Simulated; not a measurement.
# Sc2Co4, a composed functional: a self-consistent calculation at fixed positions

Program: an electronic-structure code (development build), plane waves with its own PAW datasets. The cell is strained, with displaced atoms. It was generated, and needn't be a real material.

## Input

Lengths are in Å, energies in eV and positions fractional. Keys for the starting density, mixing and convergence are left out.

```yaml
crystal:
  lattice:
    - [-0.102616, 3.618636, 3.470773]
    - [3.448443, -0.003264, 3.371422]
    - [3.476184, 3.547025, -0.031005]
  atoms:
    - { symbol: Sc, position: [0.009296, 0.999448, 0.995829] }
    - { symbol: Sc, position: [0.238325, 0.251542, 0.253156] }
    - { symbol: Co, position: [0.62612, 0.643961, 0.631918] }
    - { symbol: Co, position: [0.147114, 0.627224, 0.61554] }
    - { symbol: Co, position: [0.628185, 0.62513, 0.13699] }
    - { symbol: Co, position: [0.620453, 0.126452, 0.612874] }
kpoints:
  mp_grid: { grid: [4, 5, 5], shift: [0.0, 0.0, 0.5] }
magnetization:
  spin_polarized: false
scf:
  occupations: { method: fermi_dirac }
  lower_state_search: "off"
hamiltonian:
  pseudopotentials: { kind: paw }
  xc: { exchange: r2scan, correlation: pbe }
basis:
  ecutwfc: 500
```

## Result

- Free energy: -24804.6120 eV per cell, -4134.1020 eV per atom (its zero depends on the PAW datasets)
- Energy extrapolated to zero smearing: -24804.4742 eV per cell
- Valence electrons: 90
- k-points at the start of the run: 51
- Spin: not polarised

Electrons near each atom are the smooth valence density's integral over a sphere (radii in Å: Sc 1.40, Co 1.39). The spheres may overlap, only waves up to 11 Å⁻¹ are summed, and the values aren't ionic charges.

| Atom | Electrons |
|---|---|
| Sc 1 | 9.48 |
| Sc 2 | 9.49 |
| Co 3 | 16.89 |
| Co 4 | 16.88 |
| Co 5 | 16.86 |
| Co 6 | 16.90 |

Long-wave Fourier components of the smooth valence density, as its integral over the cell times exp(-iG·r), in electrons:

| h k l | d, Å | Re | Im |
|---|---|---|---|
| 1 0 0 | 4.159 | -13.4 | 10.7 |
| 0 0 1 | 4.049 | -14.2 | 10.9 |
| 0 1 0 | 4.002 | -11.2 | 13.6 |
| 1 1 1 | 3.999 | -12.0 | -13.4 |
| 1 0 1 | 3.583 | 3.15 | -0.62 |
| 0 1 1 | 3.511 | -1.46 | 0.54 |
| 1 1 0 | 3.434 | -0.18 | -0.87 |
| 1 -1 0 | 2.534 | 10.6 | 2.17 |
| 2 1 1 | 2.503 | 10.8 | 4.88 |
| 1 0 -1 | 2.502 | 10.7 | 1.54 |
| 1 1 2 | 2.482 | 10.7 | 5.99 |
| 0 1 -1 | 2.456 | 10.3 | -1.62 |
| 1 2 1 | 2.411 | 10.5 | -0.01 |
| 2 0 1 | 2.180 | 18.5 | 18.2 |

This state isn't known to be the ground state.
